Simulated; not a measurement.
# KRh2P2, a composed functional: a self-consistent calculation at fixed positions

Program: an electronic-structure code (development build), plane waves with its own PAW datasets. The cell matches entry 7222913 of the Crystallography Open Database, at 0.988 times its volume per atom.

## Input

Lengths are in Å, energies in eV and positions fractional. Keys for the starting density, mixing and convergence are left out.

```yaml
crystal:
  lattice:
    - [0.0, 3.868574, 0.0]
    - [3.868574, 0.0, 0.0]
    - [1.934287, 1.934287, -6.467212]
  atoms:
    - { symbol: K, position: [0.0, 0.0, 0.0] }
    - { symbol: Rh, position: [0.75, 0.25, 0.5] }
    - { symbol: Rh, position: [0.25, 0.75, 0.5] }
    - { symbol: P, position: [0.36, 0.36, 0.28] }
    - { symbol: P, position: [0.64, 0.64, 0.72] }
kpoints:
  mp_grid: { grid: [3, 3, 2], shift: [0, 0, 0] }
magnetization:
  spin_polarized: false
scf:
  occupations: { method: fermi_dirac, width: 0.0288 }
hamiltonian:
  pseudopotentials: { kind: paw }
  xc: { preset: r2scan0, exx: 0.339 }
basis:
  ecutwfc: 500
```

## Result

The hybrid ran on the mesh above. Its free energy and density were then corrected to a 5×5×3 mesh, by adding the change that an r2SCAN run showed between the two meshes.

- Free energy: -15890.3734 eV per cell, -3178.0747 eV per atom (its zero depends on the PAW datasets)
- Valence electrons: 53
- k-points at the start of the run: 8
- Spin: not polarised

Electrons near each atom are the smooth valence density's integral over a sphere (radii in Å: K 1.40, Rh 1.40, P 1.39). The spheres may overlap, only waves up to 11 Å⁻¹ are summed, and the values aren't ionic charges.

| Atom | Electrons |
|---|---|
| K 1 | 7.87 |
| Rh 2 | 16.56 |
| Rh 3 | 16.56 |
| P 4 | 4.71 |
| P 5 | 4.71 |

Long-wave Fourier components of the smooth valence density, as its integral over the cell times exp(-iG·r), in electrons:

| h k l | d, Å | Re | Im |
|---|---|---|---|
| 0 0 1 | 6.467 | -24.4 | 0.00 |
| 0 1 0 | 3.706 | 2.71 | 0.00 |
| 0 1 1 | 3.706 | 2.72 | 0.00 |
| 1 0 0 | 3.706 | 2.71 | 0.00 |
| 1 0 1 | 3.706 | 2.72 | 0.00 |
| 0 0 2 | 3.234 | 24.2 | 0.00 |
| 0 1 2 | 2.879 | 7.50 | 0.00 |
| 0 1 -1 | 2.879 | 7.50 | 0.00 |
| 1 0 2 | 2.879 | 7.50 | 0.00 |
| 1 0 -1 | 2.879 | 7.50 | 0.00 |
| 1 1 1 | 2.736 | -12.3 | 0.00 |
| 1 -1 0 | 2.736 | -12.3 | 0.00 |
| 1 1 0 | 2.519 | 21.9 | 0.00 |
| 1 1 2 | 2.519 | 21.9 | 0.00 |

This state isn't known to be the ground state.
